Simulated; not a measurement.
# P8Fe2, r2SCAN: a self-consistent calculation at fixed positions

Program: an electronic-structure code (development build), plane waves with its own PAW datasets. The cell is disordered. It was generated, and needn't be a real material.

## Input

Lengths are in Å, energies in eV and positions fractional. Keys for the starting density, mixing and convergence are left out.

```yaml
crystal:
  lattice:
    - [6.289122, -0.364267, -0.046344]
    - [-1.46994, 4.762271, 0.460535]
    - [0.962793, 0.067457, 5.073489]
  atoms:
    - { symbol: P, position: [0.117488, 0.778358, 0.286446] }
    - { symbol: P, position: [0.342734, 0.47218, 0.287077] }
    - { symbol: P, position: [0.458838, 0.19228, 0.922969] }
    - { symbol: P, position: [0.165328, 0.764835, 0.757404] }
    - { symbol: Fe, position: [0.852645, 0.316818, 0.599181] }
    - { symbol: Fe, position: [0.699404, 0.909254, 0.047717] }
    - { symbol: P, position: [0.476255, 0.098354, 0.420273] }
    - { symbol: P, position: [0.505399, 0.634203, 0.667813] }
    - { symbol: P, position: [0.111385, 0.286996, 0.96345] }
    - { symbol: P, position: [0.804022, 0.461656, 0.081214] }
kpoints:
  mp_grid: { grid: [3, 4, 4], shift: [0.0, 0.0, 0.0] }
magnetization:
  spin_polarized: false
scf:
  occupations: { method: tetrahedron }
  lower_state_search: "off"
hamiltonian:
  pseudopotentials: { kind: paw }
  xc: r2scan
total_charge: -1
basis:
  ecutwfc: 500
```

## Result

- Free energy: -15024.0195 eV per cell, -1502.4020 eV per atom (its zero depends on the PAW datasets)
- Valence electrons: 73
- k-points at the start of the run: 26
- Spin: not polarised

Electrons near each atom are the smooth valence density's integral over a sphere (radii in Å: P 1.39, Fe 1.40). The spheres may overlap, only waves up to 11 Å⁻¹ are summed, and the values aren't ionic charges.

| Atom | Electrons |
|---|---|
| P 1 | 4.63 |
| P 2 | 4.78 |
| P 3 | 4.90 |
| P 4 | 4.76 |
| Fe 5 | 15.50 |
| Fe 6 | 15.63 |
| P 7 | 4.81 |
| P 8 | 4.61 |
| P 9 | 4.80 |
| P 10 | 4.82 |

Long-wave Fourier components of the smooth valence density, as its integral over the cell times exp(-iG·r), in electrons:

| h k l | d, Å | Re | Im |
|---|---|---|---|
| 1 0 0 | 5.775 | -0.19 | 16.1 |
| 0 0 1 | 5.045 | 5.30 | 2.84 |
| 0 1 0 | 4.657 | 1.43 | -5.63 |
| 1 -1 0 | 4.515 | -12.6 | 11.2 |
| 1 0 1 | 4.265 | -8.53 | 9.03 |
| 0 1 1 | 3.646 | 19.4 | 6.08 |
| 1 0 -1 | 3.459 | -3.96 | -0.28 |
| 1 -1 1 | 3.446 | 13.3 | 0.90 |
| 1 -1 -1 | 3.289 | 12.0 | 15.1 |
| 0 1 -1 | 3.235 | 4.55 | 15.8 |
| 1 1 0 | 3.114 | -2.78 | -1.28 |
| 2 -1 0 | 2.989 | -20.7 | -8.51 |
| 1 1 1 | 2.912 | -4.76 | 19.3 |
| 2 0 0 | 2.887 | -9.84 | 3.14 |

This state isn't known to be the ground state.
